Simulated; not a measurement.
# Pb2Pt4O8, a composed functional: a self-consistent calculation at fixed positions

Program: an electronic-structure code (development build), plane waves with its own PAW datasets. The cell is a known structure type with other elements put in, at an estimated volume, with no exact symmetry. It was generated, and needn't be a real material.

## Input

Lengths are in Å, energies in eV and positions fractional. Keys for the starting density, mixing and convergence are left out.

```yaml
crystal:
  lattice:
    - [6.09508889, -0.11530592, -0.03770602]
    - [-2.93957501, 5.91506354, 0.19644227]
    - [-1.78324199, -1.38639392, 5.03482976]
  atoms:
    - { symbol: Pb, position: [0.737187, 0.865108, 0.115911] }
    - { symbol: Pb, position: [0.225439, 0.115784, 0.853884] }
    - { symbol: Pt, position: [0.003452, 0.484226, 0.522236] }
    - { symbol: Pt, position: [0.491331, 0.980955, 0.50084] }
    - { symbol: Pt, position: [0.010478, 0.516855, 0.991211] }
    - { symbol: Pt, position: [0.517513, 0.531195, 0.520951] }
    - { symbol: O, position: [0.588655, 0.284211, 0.325122] }
    - { symbol: O, position: [0.375358, 0.713019, 0.689183] }
    - { symbol: O, position: [0.31604, 0.445054, 0.119954] }
    - { symbol: O, position: [0.656318, 0.501268, 0.875366] }
    - { symbol: O, position: [0.185607, 0.862224, 0.192998] }
    - { symbol: O, position: [0.855735, 0.17692, 0.845446] }
    - { symbol: O, position: [0.139821, 0.278615, 0.484984] }
    - { symbol: O, position: [0.865815, 0.701162, 0.532851] }
kpoints:
  mp_grid: { grid: [4, 3, 4], shift: [0.5, 0.5, 0.0] }
magnetization:
  spin_polarized: false
scf:
  occupations: { method: fermi_dirac, width: 0.0469 }
  lower_state_search: "off"
hamiltonian:
  pseudopotentials: { kind: paw }
  xc: { exchange: { slater: 0.73, rpbe: 0.27 }, correlation: pbe }
basis:
  ecutwfc: 420
```

## Result

- Free energy: -76678.1683 eV per cell, -5477.0120 eV per atom (its zero depends on the PAW datasets)
- Energy extrapolated to zero smearing: -76678.1462 eV per cell
- Valence electrons: 148
- k-points at the start of the run: 24
- Spin: not polarised

Electrons near each atom are the smooth valence density's integral over a sphere (radii in Å: Pb 1.40, Pt 1.40, O 0.95). The spheres may overlap, only waves up to 11 Å⁻¹ are summed, and the values aren't ionic charges.

| Atom | Electrons |
|---|---|
| Pb 1 | 11.84 |
| Pb 2 | 11.91 |
| Pt 3 | 17.62 |
| Pt 4 | 17.26 |
| Pt 5 | 17.30 |
| Pt 6 | 17.64 |
| O 7 | 5.51 |
| O 8 | 5.69 |
| O 9 | 5.61 |
| O 10 | 5.66 |
| O 11 | 5.65 |
| O 12 | 5.58 |
| O 13 | 5.65 |
| O 14 | 5.71 |

Long-wave Fourier components of the smooth valence density, as the integral over the cell of the density times exp(-iG·r), in electrons:

| h k l | d, Å | Re | Im |
|---|---|---|---|
| 0 1 0 | 5.686 | -24.1 | 3.05 |
| 1 -1 0 | 5.307 | -10.1 | 2.85 |
| 0 0 1 | 5.065 | -16.9 | 6.53 |
| 1 0 0 | 4.970 | -0.09 | -2.64 |
| 1 0 -1 | 4.556 | 18.8 | -3.11 |
| 0 1 -1 | 4.341 | 1.78 | 2.92 |
| 1 -1 -1 | 4.081 | 8.28 | -0.71 |
| 0 1 1 | 3.395 | 10.5 | -5.88 |
| 1 -1 1 | 3.353 | 5.97 | -1.23 |
| 1 -2 0 | 3.290 | 1.06 | 0.79 |
| 1 1 -1 | 3.192 | -14.1 | 5.64 |
| 1 1 0 | 3.052 | -22.0 | -7.01 |
| 1 0 1 | 3.005 | 20.6 | 3.25 |
| 2 -1 -1 | 2.958 | -25.0 | -0.42 |

This state isn't known to be the ground state.
